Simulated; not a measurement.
# Te6Na2Ni2, a composed functional: a self-consistent calculation at fixed positions

Program: an electronic-structure code (development build), plane waves with its own PAW datasets. The cell is a known structure type with other elements put in, at an estimated volume. It was generated, and needn't be a real material.

## Input

Lengths are in Å, energies in eV and positions fractional. Keys for the starting density, mixing and convergence are left out.

```yaml
crystal:
  lattice:
    - [3.861608, 0.0, 0.0]
    - [1.930804, -6.417574, 0.0]
    - [0.0, 0.0, -9.445093]
  atoms:
    - { symbol: Te, position: [0.9251, 0.1498, 0.75] }
    - { symbol: Te, position: [0.0749, 0.8502, 0.25] }
    - { symbol: Te, position: [0.6245, 0.751, 0.9431] }
    - { symbol: Te, position: [0.3755, 0.249, 0.4431] }
    - { symbol: Te, position: [0.3755, 0.249, 0.0569] }
    - { symbol: Te, position: [0.6245, 0.751, 0.5569] }
    - { symbol: Na, position: [0.2558, 0.4884, 0.75] }
    - { symbol: Na, position: [0.7442, 0.5116, 0.25] }
    - { symbol: Ni, position: [0.0, 0.0, 0.0] }
    - { symbol: Ni, position: [0.0, 0.0, 0.5] }
kpoints:
  mp_grid: { grid: [3, 2, 1], shift: [0, 0, 0] }
magnetization:
  spin_polarized: false
scf:
  occupations: { method: fermi_dirac }
hamiltonian:
  pseudopotentials: { kind: paw }
  xc:
    exchange: pbe
    correlation: pbe
    exx: { coeff: 0.146, omega: 0.203 }
basis:
  ecutwfc: 420
```

## Result

The hybrid ran on the mesh above. Its free energy and density were then corrected to a 5×3×2 mesh, by adding the change that a PBE run showed between the two meshes.

- Free energy: -56547.4116 eV per cell, -5654.7412 eV per atom (its zero depends on the PAW datasets)
- Valence electrons: 150
- k-points at the start of the run: 4
- Spin: not polarised

Electrons near each atom are the smooth valence density's integral over a sphere (radii in Å: Te 1.40, Na 1.40, Ni 1.38). The spheres may overlap, only waves up to 11 Å⁻¹ are summed, and the values aren't ionic charges.

| Atom | Electrons |
|---|---|
| Te 1 | 14.08 |
| Te 2 | 14.08 |
| Te 3 | 14.09 |
| Te 4 | 14.09 |
| Te 5 | 14.09 |
| Te 6 | 14.09 |
| Na 7 | 8.39 |
| Na 8 | 8.39 |
| Ni 9 | 17.90 |
| Ni 10 | 17.90 |

Long-wave Fourier components of the smooth valence density, as its integral over the cell times exp(-iG·r), in electrons:

| h k l | d, Å | Re | Im |
|---|---|---|---|
| 0 1 0 | 6.418 | 34.0 | 0.00 |
| 0 1 1 | 5.308 | 4.08 | 0.00 |
| 0 1 -1 | 5.308 | -4.08 | 0.00 |
| 0 0 2 | 4.723 | 29.1 | 0.00 |
| 0 1 2 | 3.804 | 31.4 | 0.00 |
| 0 1 -2 | 3.804 | 31.4 | 0.00 |
| 1 0 0 | 3.698 | 17.5 | 0.00 |
| 1 1 0 | 3.698 | 17.5 | 0.00 |
| 1 0 1 | 3.443 | -5.85 | 0.00 |
| 1 0 -1 | 3.443 | 5.85 | 0.00 |
| 1 1 1 | 3.443 | 5.84 | 0.00 |
| 1 1 -1 | 3.443 | -5.84 | 0.00 |
| 0 2 0 | 3.209 | -4.27 | 0.00 |
| 0 2 1 | 3.038 | 15.7 | 0.00 |

This state isn't known to be the ground state.
